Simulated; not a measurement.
# FPd3Br8, r2SCAN: a self-consistent calculation at fixed positions

Program: an electronic-structure code (development build), plane waves with its own PAW datasets. The cell is a crystal's, with a point defect. It was generated, and needn't be a real material.

## Input

Lengths are in Å, energies in eV and positions fractional. Keys for the starting density, mixing and convergence are left out.

```yaml
crystal:
  lattice:
    - [6.167768, 3.555964, -0.014901]
    - [-3.97517, 6.875199, -0.149299]
    - [0.037959, -0.08761, 5.084689]
  atoms:
    - { symbol: F, position: [0.019392, 0.015262, 0.008294] }
    - { symbol: Pd, position: [0.990613, 0.504242, 0.01018] }
    - { symbol: Pd, position: [0.510378, 0.249335, 0.987588] }
    - { symbol: Pd, position: [0.489036, 0.729358, 0.006143] }
    - { symbol: Br, position: [0.144306, 0.212233, 0.290946] }
    - { symbol: Br, position: [0.189347, 0.71658, 0.253837] }
    - { symbol: Br, position: [0.668475, 0.995529, 0.252054] }
    - { symbol: Br, position: [0.681006, 0.515222, 0.281169] }
    - { symbol: Br, position: [0.351577, 0.518775, 0.763779] }
    - { symbol: Br, position: [0.329951, 0.015789, 0.705113] }
    - { symbol: Br, position: [0.857154, 0.269388, 0.726417] }
    - { symbol: Br, position: [0.812507, 0.771366, 0.745244] }
kpoints:
  mp_grid: { grid: [3, 3, 4], shift: [0.5, 0.5, 0.0] }
magnetization:
  spin_polarized: false
scf:
  occupations: { method: fermi_dirac, width: 0.1473 }
  lower_state_search: "off"
hamiltonian:
  pseudopotentials: { kind: paw }
  xc: r2scan
basis:
  ecutwfc: 500
```

## Result

- Free energy: -44107.8158 eV per cell, -3675.6513 eV per atom (its zero depends on the PAW datasets)
- Energy extrapolated to zero smearing: -44107.3864 eV per cell
- Valence electrons: 117
- k-points at the start of the run: 19
- Spin: not polarised

Electrons near each atom are the smooth valence density's integral over a sphere (radii in Å: F 0.96, Pd 1.40, Br 1.40). The spheres may overlap, only waves up to 11 Å⁻¹ are summed, and the values aren't ionic charges.

| Atom | Electrons |
|---|---|
| F 1 | 6.57 |
| Pd 2 | 17.07 |
| Pd 3 | 16.92 |
| Pd 4 | 17.26 |
| Br 5 | 5.84 |
| Br 6 | 6.09 |
| Br 7 | 5.94 |
| Br 8 | 6.03 |
| Br 9 | 6.19 |
| Br 10 | 5.93 |
| Br 11 | 6.00 |
| Br 12 | 5.94 |

Long-wave Fourier components of the smooth valence density, as its integral over the cell times exp(-iG·r), in electrons:

| h k l | d, Å | Re | Im |
|---|---|---|---|
| 0 1 0 | 7.938 | -11.6 | 0.55 |
| 1 0 0 | 7.119 | -9.60 | 0.68 |
| 1 -1 0 | 5.303 | -8.00 | 0.94 |
| 1 1 0 | 5.296 | -5.11 | -4.83 |
| 0 0 1 | 5.082 | 47.6 | -0.68 |
| 0 1 -1 | 4.355 | -13.1 | 0.86 |
| 0 1 1 | 4.209 | -8.39 | 1.71 |
| 1 0 -1 | 4.145 | -8.04 | 2.55 |
| 1 0 1 | 4.128 | -8.22 | -1.97 |
| 0 2 0 | 3.969 | -6.35 | -9.33 |
| 1 1 -1 | 3.720 | -1.59 | 1.20 |
| 1 -1 1 | 3.710 | -5.85 | 1.60 |
| 1 -1 -1 | 3.630 | -8.95 | -1.72 |
| 1 1 1 | 3.616 | -4.45 | 1.53 |

This state isn't known to be the ground state.
